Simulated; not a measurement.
# Li4In4S8, r2SCAN: a self-consistent calculation at fixed positions

Program: an electronic-structure code (development build), plane waves with its own PAW datasets. The cell matches entry 1508502 of the Crystallography Open Database, at 1.030 times its volume per atom.

## Input

Lengths are in Å, energies in eV and positions fractional. Keys for the starting density, mixing and convergence are left out.

```yaml
crystal:
  lattice:
    - [6.537495, 0.0, 0.0]
    - [0.0, 6.954546, 0.0]
    - [0.0, 0.0, 8.128952]
  atoms:
    - { symbol: Li, position: [0.5744, 0.0912, 0.3879] }
    - { symbol: Li, position: [0.5744, 0.5912, 0.1121] }
    - { symbol: Li, position: [0.0744, 0.9088, 0.6121] }
    - { symbol: Li, position: [0.0744, 0.4088, 0.8879] }
    - { symbol: In, position: [0.0625, 0.41946, 0.37442] }
    - { symbol: In, position: [0.0625, 0.91946, 0.12558] }
    - { symbol: In, position: [0.5625, 0.58054, 0.62558] }
    - { symbol: In, position: [0.5625, 0.08054, 0.87442] }
    - { symbol: S, position: [0.1882, 0.5842, 0.1263] }
    - { symbol: S, position: [0.1882, 0.0842, 0.3737] }
    - { symbol: S, position: [0.6882, 0.4158, 0.8737] }
    - { symbol: S, position: [0.6882, 0.9158, 0.6263] }
    - { symbol: S, position: [0.6821, 0.4198, 0.3704] }
    - { symbol: S, position: [0.6821, 0.9198, 0.1296] }
    - { symbol: S, position: [0.1821, 0.5802, 0.6296] }
    - { symbol: S, position: [0.1821, 0.0802, 0.8704] }
kpoints:
  mp_grid: { grid: [3, 3, 3], shift: [0.0, 0.5, 0.0] }
magnetization:
  spin_polarized: false
scf:
  occupations: { method: fermi_dirac }
  lower_state_search: "off"
hamiltonian:
  pseudopotentials: { kind: paw }
  xc: r2scan
basis:
  ecutwfc: 500
```

## Result

- Free energy: -30532.4123 eV per cell, -1908.2758 eV per atom (its zero depends on the PAW datasets)
- Energy extrapolated to zero smearing: -30532.4123 eV per cell
- Valence electrons: 112
- k-points at the start of the run: 8
- Spin: not polarised

Electrons near each atom are the smooth valence density's integral over a sphere (radii in Å: Li 1.40, In 1.40, S 1.32). The spheres may overlap, only waves up to 11 Å⁻¹ are summed, and the values aren't ionic charges.

| Atom | Electrons |
|---|---|
| Li 1 | 2.81 |
| Li 2 | 2.81 |
| Li 3 | 2.81 |
| Li 4 | 2.81 |
| In 5 | 11.49 |
| In 6 | 11.49 |
| In 7 | 11.49 |
| In 8 | 11.49 |
| S 9 | 5.39 |
| S 10 | 5.39 |
| S 11 | 5.39 |
| S 12 | 5.39 |
| S 13 | 5.38 |
| S 14 | 5.38 |
| S 15 | 5.38 |
| S 16 | 5.38 |

Long-wave Fourier components of the smooth valence density, as its integral over the cell times exp(-iG·r), in electrons:

| h k l | d, Å | Re | Im |
|---|---|---|---|
| 0 1 1 | 5.285 | 19.5 | 0.00 |
| 0 1 -1 | 5.285 | 19.5 | 0.00 |
| 1 0 1 | 5.094 | -8.40 | -20.9 |
| 1 0 -1 | 5.094 | 8.40 | 20.9 |
| 1 1 1 | 4.110 | 3.57 | 8.57 |
| 1 1 -1 | 4.110 | 3.57 | 8.57 |
| 1 -1 1 | 4.110 | -3.57 | -8.57 |
| 1 -1 -1 | 4.110 | -3.57 | -8.57 |
| 0 0 2 | 4.064 | -0.06 | 0.00 |
| 0 1 2 | 3.509 | 34.0 | 0.00 |
| 0 1 -2 | 3.509 | -34.0 | 0.00 |
| 0 2 0 | 3.477 | 34.8 | 0.00 |
| 2 0 0 | 3.269 | 10.5 | -46.9 |
| 0 2 1 | 3.197 | 14.1 | 0.00 |

This state isn't known to be the ground state.
